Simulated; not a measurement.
# O6H6N2, a composed functional: a self-consistent calculation at fixed positions

Program: an electronic-structure code (development build), plane waves with its own PAW datasets. The cell is a known structure type with other elements put in, at an estimated volume. It was generated, and needn't be a real material.

## Input

Lengths are in Å, energies in eV and positions fractional. Keys for the starting density, mixing and convergence are left out.

```yaml
crystal:
  lattice:
    - [5.731691, 0.0, 0.0]
    - [-2.865846, 4.963795, 0.0]
    - [0.0, 0.0, 3.244388]
  atoms:
    - { symbol: O, position: [0.3958, 0.3116, 0.25] }
    - { symbol: O, position: [0.0842, 0.3958, 0.75] }
    - { symbol: O, position: [0.6884, 0.0842, 0.25] }
    - { symbol: O, position: [0.6042, 0.6884, 0.75] }
    - { symbol: O, position: [0.9158, 0.6042, 0.25] }
    - { symbol: O, position: [0.3116, 0.9158, 0.75] }
    - { symbol: H, position: [0.258456, 0.143656, 0.25] }
    - { symbol: H, position: [0.1148, 0.258456, 0.75] }
    - { symbol: H, position: [0.856344, 0.1148, 0.25] }
    - { symbol: H, position: [0.741544, 0.856344, 0.75] }
    - { symbol: H, position: [0.8852, 0.741544, 0.25] }
    - { symbol: H, position: [0.143656, 0.8852, 0.75] }
    - { symbol: "N", position: [0.33333, 0.66667, 0.25] }
    - { symbol: "N", position: [0.66666, 0.33333, 0.75] }
kpoints:
  mp_grid: { grid: [4, 4, 6], shift: [0.0, 0.0, 0.0] }
magnetization:
  spin_polarized: false
scf:
  occupations: { method: fermi_dirac }
  lower_state_search: "off"
hamiltonian:
  pseudopotentials: { kind: paw }
  xc:
    exchange: { pbe: { weight: 1.0, kappa: 0.478, mu: 0.1588 } }
    correlation: { pbe: { weight: 1.0, beta: 0.0338 } }
basis:
  ecutwfc: 420
```

## Result

- Free energy: -4211.9267 eV per cell, -300.8519 eV per atom (its zero depends on the PAW datasets)
- Energy extrapolated to zero smearing: -4211.9021 eV per cell
- Valence electrons: 52
- k-points at the start of the run: 16
- Spin: not polarised

Electrons near each atom are the smooth valence density's integral over a sphere (radii in Å: O 0.95, H 0.66, N 1.02). The spheres may overlap, only waves up to 11 Å⁻¹ are summed, and the values aren't ionic charges.

| Atom | Electrons |
|---|---|
| O 1 | 5.68 |
| O 2 | 5.68 |
| O 3 | 5.68 |
| O 4 | 5.68 |
| O 5 | 5.68 |
| O 6 | 5.68 |
| H 7 | 1.30 |
| H 8 | 1.30 |
| H 9 | 1.30 |
| H 10 | 1.30 |
| H 11 | 1.30 |
| H 12 | 1.30 |
| N 13 | 3.89 |
| N 14 | 3.89 |

Long-wave Fourier components of the smooth valence density, as its integral over the cell times exp(-iG·r), in electrons:

| h k l | d, Å | Re | Im |
|---|---|---|---|
| 0 1 0 | 4.964 | -5.60 | 0.00 |
| 1 0 0 | 4.964 | -5.60 | 0.00 |
| 1 -1 0 | 4.964 | -5.60 | 0.00 |
| 2 -1 0 | 2.866 | -4.46 | 0.00 |
| 1 1 0 | 2.866 | -4.46 | 0.00 |
| 1 -2 0 | 2.866 | -4.46 | 0.00 |
| 0 1 1 | 2.716 | -2.44 | 0.00 |
| 0 1 -1 | 2.716 | 2.44 | 0.00 |
| 1 0 1 | 2.716 | 2.44 | 0.00 |
| 1 0 -1 | 2.716 | -2.44 | 0.00 |
| 1 -1 1 | 2.716 | -2.44 | 0.00 |
| 1 -1 -1 | 2.716 | 2.44 | 0.00 |
| 0 2 0 | 2.482 | -3.28 | 0.00 |
| 2 0 0 | 2.482 | -3.28 | 0.00 |

This state isn't known to be the ground state.
